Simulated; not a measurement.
# Ba2Sb4, RPBE: a self-consistent calculation at fixed positions

Program: an electronic-structure code (development build), plane waves with its own PAW datasets. The cell is a known structure type with other elements put in, at an estimated volume, with no exact symmetry. It was generated, and needn't be a real material.

## Input

Lengths are in Å, energies in eV and positions fractional. Keys for the starting density, mixing and convergence are left out.

```yaml
crystal:
  lattice:
    - [5.19422644, -0.15482241, 0.00990239]
    - [-0.13029745, 4.43506512, 0.07337857]
    - [-1.87784384, 0.21212482, 9.51706142]
  atoms:
    - { symbol: Ba, position: [0.455751, 0.210931, 0.291193] }
    - { symbol: Ba, position: [0.551579, 0.789792, 0.714499] }
    - { symbol: Sb, position: [0.858021, 0.260625, 0.048646] }
    - { symbol: Sb, position: [0.156666, 0.757256, 0.9864] }
    - { symbol: Sb, position: [0.024894, 0.255427, 0.582997] }
    - { symbol: Sb, position: [0.94518, 0.763121, 0.405088] }
kpoints:
  mp_grid: { grid: [4, 4, 2], shift: [0.0, 0.5, 0.5] }
magnetization:
  spin_polarized: false
scf:
  occupations: { method: fermi_dirac }
  lower_state_search: "off"
hamiltonian:
  pseudopotentials: { kind: paw }
  xc: rpbe
basis:
  ecutwfc: 420
```

## Result

- Free energy: -37894.7801 eV per cell, -6315.7967 eV per atom (its zero depends on the PAW datasets)
- Energy extrapolated to zero smearing: -37894.7461 eV per cell
- Valence electrons: 80
- k-points at the start of the run: 16
- Spin: not polarised

Electrons near each atom are the smooth valence density's integral over a sphere (radii in Å: Ba 1.40, Sb 1.40). The spheres may overlap, only waves up to 11 Å⁻¹ are summed, and the values aren't ionic charges.

| Atom | Electrons |
|---|---|
| Ba 1 | 7.40 |
| Ba 2 | 7.36 |
| Sb 3 | 13.11 |
| Sb 4 | 13.10 |
| Sb 5 | 13.18 |
| Sb 6 | 13.18 |

Long-wave Fourier components of the smooth valence density, as the integral over the cell of the density times exp(-iG·r), in electrons:

| h k l | d, Å | Re | Im |
|---|---|---|---|
| 0 0 1 | 9.517 | -0.54 | -3.89 |
| 1 0 0 | 5.093 | 25.5 | 1.82 |
| 1 0 -1 | 4.894 | -6.18 | -0.74 |
| 0 0 2 | 4.758 | 20.7 | -3.59 |
| 0 1 0 | 4.427 | 3.20 | -0.07 |
| 1 0 1 | 4.172 | 0.31 | -4.48 |
| 0 1 1 | 4.066 | -3.69 | 0.73 |
| 0 1 -1 | 3.964 | 1.07 | 1.53 |
| 1 0 -2 | 3.863 | 25.7 | 1.25 |
| 1 -1 0 | 3.430 | -10.4 | 0.65 |
| 1 -1 -1 | 3.398 | -4.36 | -1.55 |
| 0 1 2 | 3.296 | -22.5 | 1.70 |
| 1 1 0 | 3.259 | 6.89 | -1.62 |
| 0 1 -2 | 3.189 | 18.8 | -1.30 |

This state isn't known to be the ground state.
